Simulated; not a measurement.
# Cd2I4, r2SCAN: a self-consistent calculation at fixed positions

Program: an electronic-structure code (development build), plane waves with its own PAW datasets. The cell matches entry 9009138 of the Crystallography Open Database, at 1.014 times its volume per atom.

## Input

Lengths are in Å, energies in eV and positions fractional. Keys for the starting density, mixing and convergence are left out.

```yaml
crystal:
  lattice:
    - [4.260203, 0.0, 0.0]
    - [-2.130101, 3.689446, 0.0]
    - [0.0, 0.0, 13.735135]
  atoms:
    - { symbol: Cd, position: [0.33333, 0.66667, 0.0] }
    - { symbol: Cd, position: [0.66666, 0.33333, 0.5] }
    - { symbol: I, position: [0.33333, 0.66667, 0.375] }
    - { symbol: I, position: [0.66666, 0.33333, 0.875] }
    - { symbol: I, position: [0.0, 0.0, 0.625] }
    - { symbol: I, position: [0.0, 0.0, 0.125] }
kpoints:
  mp_grid: { grid: [5, 5, 2], shift: [0.0, 0.0, 0.0] }
magnetization:
  spin_polarized: false
scf:
  occupations: { method: methfessel_paxton, width: 0.114 }
  lower_state_search: "off"
hamiltonian:
  pseudopotentials: { kind: paw }
  xc: r2scan
basis:
  ecutwfc: 500
```

## Result

- Free energy: -46652.7861 eV per cell, -7775.4644 eV per atom (its zero depends on the PAW datasets)
- Energy extrapolated to zero smearing: -46652.7861 eV per cell
- Valence electrons: 108
- k-points at the start of the run: 10
- Spin: not polarised

Electrons near each atom are the smooth valence density's integral over a sphere (radii in Å: Cd 1.40, I 1.40). The spheres may overlap, only waves up to 11 Å⁻¹ are summed, and the values aren't ionic charges.

| Atom | Electrons |
|---|---|
| Cd 1 | 18.55 |
| Cd 2 | 18.55 |
| I 3 | 15.10 |
| I 4 | 15.10 |
| I 5 | 15.11 |
| I 6 | 15.11 |

Long-wave Fourier components of the smooth valence density, as its integral over the cell times exp(-iG·r), in electrons:

| h k l | d, Å | Re | Im |
|---|---|---|---|
| 0 0 2 | 6.868 | 36.4 | 0.00 |
| 0 1 0 | 3.689 | -3.24 | 0.00 |
| 1 0 0 | 3.689 | -3.24 | 0.00 |
| 1 -1 0 | 3.689 | -3.24 | 0.00 |
| 0 1 1 | 3.563 | 14.1 | 11.5 |
| 0 1 -1 | 3.563 | -14.1 | 11.5 |
| 1 0 1 | 3.563 | -14.1 | -11.5 |
| 1 0 -1 | 3.563 | 14.1 | -11.5 |
| 1 -1 1 | 3.563 | 14.1 | 11.5 |
| 1 -1 -1 | 3.563 | -14.1 | 11.5 |
| 0 0 4 | 3.434 | -15.9 | 0.00 |
| 0 1 2 | 3.250 | -14.1 | -32.4 |
| 0 1 -2 | 3.250 | -14.1 | 32.4 |
| 1 0 2 | 3.250 | -14.1 | -32.4 |

This state isn't known to be the ground state.
